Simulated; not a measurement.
# TbCd, PBE: a self-consistent calculation at fixed positions

Program: an electronic-structure code (development build), plane waves with its own PAW datasets. The cell is a known structure type with other elements put in, then strained and with its atoms displaced. It was generated, and needn't be a real material.

## Input

Lengths are in Å, energies in eV and positions fractional. Keys for the starting density, mixing and convergence are left out.

```yaml
crystal:
  lattice:
    - [0.009426, 2.997176, 2.943142]
    - [2.999109, -0.012323, 2.964892]
    - [2.963521, 2.983338, 0.023264]
  atoms:
    - { symbol: Tb, position: [0.516719, 0.516267, 0.475929] }
    - { symbol: Cd, position: [0.977104, 0.056883, 0.98116] }
kpoints:
  mp_grid: { grid: [5, 5, 5], shift: [0.5, 0.5, 0.5] }
magnetization:
  spin_polarized: false
scf:
  occupations: { method: fermi_dirac }
  lower_state_search: "off"
hamiltonian:
  pseudopotentials: { kind: paw }
  xc: pbe
basis:
  ecutwfc: 420
```

## Result

- Free energy: -18192.8579 eV per cell, -9096.4290 eV per atom (its zero depends on the PAW datasets)
- Energy extrapolated to zero smearing: -18192.4225 eV per cell
- Valence electrons: 39
- k-points at the start of the run: 63
- Spin: not polarised

Electrons near each atom are the smooth valence density's integral over a sphere (radii in Å: Tb 1.40, Cd 1.40). The spheres may overlap, only waves up to 11 Å⁻¹ are summed, and the values aren't ionic charges.

| Atom | Electrons |
|---|---|
| Tb 1 | 16.92 |
| Cd 2 | 18.96 |

Long-wave Fourier components of the smooth valence density, as its integral over the cell times exp(-iG·r), in electrons:

| h k l | d, Å | Re | Im |
|---|---|---|---|
| 0 1 0 | 3.458 | 0.97 | -3.84 |
| 1 1 1 | 3.439 | 1.78 | -0.68 |
| 1 0 0 | 3.424 | 1.75 | 3.45 |
| 0 0 1 | 3.403 | 1.87 | -0.20 |
| 1 0 1 | 2.996 | 24.5 | 4.02 |
| 0 1 1 | 2.976 | 24.5 | -2.61 |
| 1 1 0 | 2.942 | 24.1 | -5.16 |
| 1 -1 0 | 2.121 | 17.1 | 4.70 |
| 1 2 1 | 2.108 | 17.0 | -5.59 |
| 1 1 2 | 2.102 | 18.0 | 1.02 |
| 2 1 1 | 2.100 | 17.9 | -0.86 |
| 0 1 -1 | 2.099 | 16.7 | -6.54 |
| 1 0 -1 | 2.077 | 17.5 | -1.83 |
| 1 -1 1 | 1.809 | -0.14 | 3.67 |

This state isn't known to be the ground state.
